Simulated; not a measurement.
# PtF6Co, r2SCAN: a self-consistent calculation at fixed positions

Program: an electronic-structure code (development build), plane waves with its own PAW datasets. The cell is a known structure type with other elements put in, then strained and with its atoms displaced. It was generated, and needn't be a real material.

## Input

Lengths are in Å, energies in eV and positions fractional. Keys for the starting density, mixing and convergence are left out.

```yaml
crystal:
  lattice:
    - [2.540725, 4.362183, 0.023124]
    - [-2.485188, 4.330119, -0.024849]
    - [0.025864, -2.898355, 4.700252]
  atoms:
    - { symbol: Pt, position: [0.003758, 0.001044, 0.990779] }
    - { symbol: F, position: [0.226163, 0.627878, 0.715977] }
    - { symbol: F, position: [0.887908, 0.209264, 0.73612] }
    - { symbol: F, position: [0.650829, 0.874515, 0.748679] }
    - { symbol: F, position: [0.778784, 0.348069, 0.258903] }
    - { symbol: F, position: [0.149051, 0.757745, 0.263529] }
    - { symbol: F, position: [0.376758, 0.151405, 0.285799] }
    - { symbol: Co, position: [0.470816, 0.486305, 0.476989] }
kpoints:
  mp_grid: { grid: [4, 5, 4], shift: [0.0, 0.0, 0.0] }
magnetization:
  spin_polarized: true
scf:
  occupations: { method: tetrahedron }
hamiltonian:
  pseudopotentials: { kind: paw }
  xc: r2scan
basis:
  ecutwfc: 500
```

## Result

- Free energy: -22522.8965 eV per cell, -2815.3621 eV per atom (its zero depends on the PAW datasets)
- Valence electrons: 77
- k-points at the start of the run: 42
- Spin: collinear
- Total spin moment of the cell: about 3.0 μB

Electrons near each atom are the smooth valence density's integral over a sphere (radii in Å: Pt 1.40, F 0.96, Co 1.39). The spheres may overlap, only waves up to 11 Å⁻¹ are summed, and the values aren't ionic charges. The spin moments are the program's own, from other spheres that don't overlap.

| Atom | Electrons | Spin moment, μB |
|---|---|---|
| Pt 1 | 17.57 | 0.02 |
| F 2 | 6.78 | 0.04 |
| F 3 | 6.79 | 0.03 |
| F 4 | 6.76 | 0.01 |
| F 5 | 6.77 | 0.03 |
| F 6 | 6.77 | 0.04 |
| F 7 | 6.84 | 0.08 |
| Co 8 | 17.41 | 2.37 |

Long-wave Fourier components of the smooth valence density, as the integral over the cell of the density times exp(-iG·r), in electrons:

| h k l | d, Å | Re | Im |
|---|---|---|---|
| 0 0 1 | 4.699 | -4.62 | -1.27 |
| 1 0 0 | 4.197 | 1.90 | -3.20 |
| 1 1 -1 | 4.154 | 0.97 | -3.01 |
| 0 1 0 | 4.117 | 1.19 | -2.32 |
| 0 1 -1 | 3.715 | 32.2 | -2.63 |
| 1 1 0 | 3.698 | 31.2 | 5.59 |
| 1 0 -1 | 3.690 | 31.6 | -0.06 |
| 1 0 1 | 2.767 | 15.9 | 7.14 |
| 1 1 -2 | 2.738 | 15.5 | -0.22 |
| 0 1 1 | 2.710 | 15.7 | 4.79 |
| 2 1 -1 | 2.524 | 6.73 | 3.69 |
| 1 -1 0 | 2.513 | 7.25 | 3.02 |
| 1 2 -1 | 2.496 | 6.22 | 1.79 |
| 0 1 -2 | 2.380 | -5.81 | -0.13 |

This state isn't known to be the ground state.
